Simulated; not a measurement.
# Ir2CB2Ce, HSE06: a self-consistent calculation at fixed positions

Program: an electronic-structure code (development build), plane waves with its own PAW datasets. The cell is strained, with displaced atoms. It was generated, and needn't be a real material.

## Input

Lengths are in Å, energies in eV and positions fractional. Keys for the starting density, mixing and convergence are left out.

```yaml
crystal:
  lattice:
    - [-0.029955, 3.840929, 0.008159]
    - [3.817033, -0.029955, -0.050033]
    - [1.960854, 1.89451, -5.218929]
  atoms:
    - { symbol: Ir, position: [0.72685, 0.256025, 0.502226] }
    - { symbol: Ir, position: [0.214204, 0.770939, 0.487397] }
    - { symbol: C, position: [0.948872, 0.931153, 0.013809] }
    - { symbol: B, position: [0.181224, 0.192907, 0.703865] }
    - { symbol: B, position: [0.809927, 0.828769, 0.318294] }
    - { symbol: Ce, position: [0.563218, 0.468607, 0.010666] }
kpoints:
  mp_grid: { grid: [3, 3, 2], shift: [0, 0, 0] }
magnetization:
  spin_polarized: false
scf:
  occupations: { method: methfessel_paxton, width: 0.0152 }
hamiltonian:
  pseudopotentials: { kind: paw }
  xc: hse06
basis:
  ecutwfc: 420
```

## Result

The hybrid ran on the mesh above. Its free energy and density were then corrected to a 5×5×4 mesh, by adding the change that a PBE run showed between the two meshes.

- Free energy: -31018.4794 eV per cell, -5169.7466 eV per atom (its zero depends on the PAW datasets)
- Valence electrons: 56
- k-points at the start of the run: 10
- Spin: not polarised

Electrons near each atom are the smooth valence density's integral over a sphere (radii in Å: Ir 1.40, C 1.06, B 1.15, Ce 1.40). The spheres may overlap, only waves up to 11 Å⁻¹ are summed, and the values aren't ionic charges.

| Atom | Electrons |
|---|---|
| Ir 1 | 16.56 |
| Ir 2 | 16.53 |
| C 3 | 4.02 |
| B 4 | 3.30 |
| B 5 | 3.64 |
| Ce 6 | 9.33 |

Long-wave Fourier components of the smooth valence density, as its integral over the cell times exp(-iG·r), in electrons:

| h k l | d, Å | Re | Im |
|---|---|---|---|
| 0 0 1 | 5.197 | -18.0 | -1.67 |
| 0 1 1 | 3.612 | -0.74 | -0.12 |
| 1 0 0 | 3.607 | -0.48 | 3.49 |
| 1 0 1 | 3.598 | -1.92 | 2.83 |
| 0 1 0 | 3.552 | -0.64 | -0.07 |
| 1 -1 0 | 2.728 | -9.80 | -6.98 |
| 1 1 1 | 2.686 | -10.4 | -2.26 |
| 0 1 2 | 2.599 | -4.01 | 0.77 |
| 0 0 2 | 2.598 | 20.5 | 0.54 |
| 1 0 -1 | 2.578 | -3.13 | 1.74 |
| 1 0 2 | 2.567 | -0.45 | 2.70 |
| 0 1 -1 | 2.532 | -4.75 | 0.41 |
| 1 -1 -1 | 2.437 | 18.7 | 2.19 |
| 1 1 2 | 2.401 | 19.0 | 2.61 |

This state isn't known to be the ground state.
